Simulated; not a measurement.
# NbC2H6Cl, a composed functional: a self-consistent calculation at fixed positions

Program: an electronic-structure code (development build), plane waves with its own PAW datasets. The system is an isolated atom, molecule or cluster in a periodic box.

## Input

Lengths are in Å, energies in eV and positions fractional. Keys for the starting density, mixing and convergence are left out.

```yaml
crystal:
  lattice:
    - [13.492709, 0.0, 0.0]
    - [0.0, 11.138749, 0.0]
    - [0.0, 0.0, 13.510669]
  atoms:
    - { symbol: Nb, position: [0.522839806, 0.393762906, 0.522174723], spin: 1 }
    - { symbol: C, position: [0.603175838, 0.488516745, 0.38601839] }
    - { symbol: H, position: [0.614930051, 0.580720451, 0.392585889] }
    - { symbol: H, position: [0.674933621, 0.442984482, 0.380433043] }
    - { symbol: H, position: [0.557802368, 0.464147048, 0.324634264] }
    - { symbol: C, position: [0.359096641, 0.502261888, 0.536134618] }
    - { symbol: H, position: [0.37607471, 0.606237094, 0.549538408] }
    - { symbol: H, position: [0.325677525, 0.48526839, 0.479187288] }
    - { symbol: H, position: [0.325066379, 0.470098154, 0.60291173] }
    - { symbol: Cl, position: [0.611261353, 0.456531367, 0.675365736] }
kpoints:
  mp_grid: { grid: [1, 1, 1], shift: [0.0, 0.0, 0.0] }
magnetization:
  spin_polarized: true
scf:
  occupations: { method: gaussian, width: 0.1456 }
hamiltonian:
  pseudopotentials: { kind: paw }
  xc: { exchange: pbe, correlation: lda }
basis:
  ecutwfc: 420
```

## Result

- Free energy: -6305.8495 eV per cell, -630.5850 eV per atom (its zero depends on the PAW datasets)
- Energy extrapolated to zero smearing: -6305.8299 eV per cell
- Valence electrons: 34
- k-points at the start of the run: 1
- Spin: collinear
- Total spin moment of the cell: about 2.0 μB

Electrons near each atom are the smooth valence density's integral over a sphere (radii in Å: Nb 1.40, C 1.06, H 0.66, Cl 1.28). The spheres may overlap, only waves up to 11 Å⁻¹ are summed, and the values aren't ionic charges. The spin moments are the program's own, from other spheres that don't overlap.

| Atom | Electrons | Spin moment, μB |
|---|---|---|
| Nb 1 | 10.97 | 1.19 |
| C 2 | 4.43 | -0.01 |
| H 3 | 0.93 | 0.00 |
| H 4 | 0.87 | 0.00 |
| H 5 | 0.91 | 0.00 |
| C 6 | 4.43 | -0.01 |
| H 7 | 0.76 | 0.00 |
| H 8 | 1.14 | 0.00 |
| H 9 | 0.90 | 0.00 |
| Cl 10 | 6.15 | 0.00 |

Long-wave Fourier components of the smooth valence density, as its integral over the cell times exp(-iG·r), in electrons:

| h k l | d, Å | Re | Im |
|---|---|---|---|
| 0 0 1 | 13.511 | -26.7 | 4.85 |
| 1 0 0 | 13.493 | -26.7 | 5.00 |
| 0 1 0 | 11.139 | -29.2 | -9.16 |
| 1 0 1 | 9.547 | 21.2 | -5.18 |
| 1 0 -1 | 9.547 | 21.2 | 2.07 |
| 0 1 1 | 8.595 | 24.8 | 3.57 |
| 0 1 -1 | 8.595 | 20.4 | 11.7 |
| 1 1 0 | 8.590 | 25.2 | 4.04 |
| 1 -1 0 | 8.590 | 20.0 | -12.5 |
| 1 1 1 | 7.249 | -21.4 | -2.05 |
| 1 1 -1 | 7.249 | -17.5 | -9.92 |
| 1 -1 1 | 7.249 | -14.1 | 10.1 |
| 1 -1 -1 | 7.249 | -17.5 | 6.20 |
| 0 0 2 | 6.755 | 12.3 | -4.72 |

This state isn't known to be the ground state.
